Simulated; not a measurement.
# Pd3In, PBE with spin-orbit coupling: a self-consistent calculation at fixed positions

Program: an electronic-structure code (development build), plane waves with its own PAW datasets. The cell is a known structure type with other elements put in, at an estimated volume. It was generated, and needn't be a real material.

## Input

Lengths are in Å, energies in eV and positions fractional. Keys for the starting density, mixing and convergence are left out.

```yaml
crystal:
  lattice:
    - [4.073676, 0.0, 0.0]
    - [0.0, 4.073676, 0.0]
    - [0.0, 0.0, 4.073676]
  atoms:
    - { symbol: Pd, position: [0.0, 0.5, 0.5] }
    - { symbol: Pd, position: [0.5, 0.0, 0.5] }
    - { symbol: Pd, position: [0.5, 0.5, 0.0] }
    - { symbol: In, position: [0.0, 0.0, 0.0] }
kpoints:
  mp_grid: { grid: [5, 5, 5], shift: [0.0, 0.0, 0.0] }
magnetization:
  noncollinear: true
  spin_orbit: true
scf:
  occupations: { method: fermi_dirac }
hamiltonian:
  pseudopotentials: { kind: paw_fr }
  xc: pbe
basis:
  ecutwfc: 420
```

## Result

- Free energy: -26526.2518 eV per cell, -6631.5629 eV per atom (its zero depends on the PAW datasets)
- Energy extrapolated to zero smearing: -26526.2044 eV per cell
- Valence electrons: 67
- k-points at the start of the run: 10
- Spin: spinor wavefunctions, with every site's spin moment under 0.01 μB

Electrons near each atom are the smooth valence density's integral over a sphere (radii in Å: Pd 1.40, In 1.40). The spheres may overlap, only waves up to 11 Å⁻¹ are summed, and the values aren't ionic charges.

| Atom | Electrons |
|---|---|
| Pd 1 | 17.27 |
| Pd 2 | 17.27 |
| Pd 3 | 17.27 |
| In 4 | 11.54 |

Long-wave Fourier components of the smooth valence density, as its integral over the cell times exp(-iG·r), in electrons:

| h k l | d, Å | Re | Im |
|---|---|---|---|
| 0 0 1 | 4.074 | -4.72 | 0.00 |
| 0 1 0 | 4.074 | -4.72 | 0.00 |
| 1 0 0 | 4.074 | -4.72 | 0.00 |
| 0 1 1 | 2.881 | -4.00 | 0.00 |
| 0 1 -1 | 2.881 | -4.00 | 0.00 |
| 1 0 1 | 2.881 | -4.00 | 0.00 |
| 1 0 -1 | 2.881 | -4.00 | 0.00 |
| 1 1 0 | 2.881 | -4.00 | 0.00 |
| 1 -1 0 | 2.881 | -4.00 | 0.00 |
| 1 1 1 | 2.352 | 33.4 | 0.00 |
| 1 1 -1 | 2.352 | 33.4 | 0.00 |
| 1 -1 1 | 2.352 | 33.4 | 0.00 |
| 1 -1 -1 | 2.352 | 33.4 | 0.00 |
| 0 0 2 | 2.037 | 27.7 | 0.00 |

This state isn't known to be the ground state.
